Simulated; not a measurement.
# Sb2Au2La2, r2SCAN: a self-consistent calculation at fixed positions

Program: an electronic-structure code (development build), plane waves with its own PAW datasets. The cell is a known structure type with other elements put in, then strained and with its atoms displaced. It was generated, and needn't be a real material.

## Input

Lengths are in Å, energies in eV and positions fractional. Keys for the starting density, mixing and convergence are left out.

```yaml
crystal:
  lattice:
    - [2.383075, 3.961074, -0.008352]
    - [-2.464053, 4.007827, 0.036648]
    - [-0.08179, 0.029692, 8.143298]
  atoms:
    - { symbol: Sb, position: [0.409755, 0.297228, 0.210858] }
    - { symbol: Sb, position: [0.699152, 0.674812, 0.763983] }
    - { symbol: Au, position: [0.340453, 0.348886, 0.70141] }
    - { symbol: Au, position: [0.681188, 0.617195, 0.281024] }
    - { symbol: La, position: [0.020044, 0.969071, 0.974755] }
    - { symbol: La, position: [0.076226, 0.984926, 0.485634] }
kpoints:
  mp_grid: { grid: [5, 4, 3], shift: [0.5, 0.0, 0.0] }
magnetization:
  spin_polarized: false
scf:
  occupations: { method: fermi_dirac, width: 0.0264 }
  lower_state_search: "off"
hamiltonian:
  pseudopotentials: { kind: paw }
  xc: r2scan
basis:
  ecutwfc: 500
```

## Result

- Free energy: -51859.8737 eV per cell, -8643.3123 eV per atom (its zero depends on the PAW datasets)
- Energy extrapolated to zero smearing: -51859.8694 eV per cell
- Valence electrons: 90
- k-points at the start of the run: 31
- Spin: not polarised

Electrons near each atom are the smooth valence density's integral over a sphere (radii in Å: Sb 1.40, Au 1.40, La 1.40). The spheres may overlap, only waves up to 11 Å⁻¹ are summed, and the values aren't ionic charges.

| Atom | Electrons |
|---|---|
| Sb 1 | 13.33 |
| Sb 2 | 13.29 |
| Au 3 | 17.97 |
| Au 4 | 18.03 |
| La 5 | 8.20 |
| La 6 | 8.19 |

Long-wave Fourier components of the smooth valence density, as its integral over the cell times exp(-iG·r), in electrons:

| h k l | d, Å | Re | Im |
|---|---|---|---|
| 0 0 1 | 8.142 | -4.31 | 0.50 |
| 0 1 0 | 4.177 | -15.6 | -1.03 |
| 1 0 0 | 4.104 | -15.4 | 1.95 |
| 0 0 2 | 4.071 | -34.0 | -3.07 |
| 1 1 0 | 3.984 | -8.92 | 0.57 |
| 0 1 1 | 3.747 | 3.81 | 1.45 |
| 0 1 -1 | 3.686 | 2.43 | -0.48 |
| 1 0 -1 | 3.684 | -6.49 | -1.86 |
| 1 0 1 | 3.647 | 9.22 | 6.60 |
| 1 1 1 | 3.588 | -6.75 | -2.12 |
| 1 1 -1 | 3.569 | 9.28 | 7.74 |
| 0 1 2 | 2.945 | 12.8 | 4.23 |
| 1 0 -2 | 2.909 | 38.0 | -14.2 |
| 0 1 -2 | 2.886 | 40.0 | -1.64 |

This state isn't known to be the ground state.
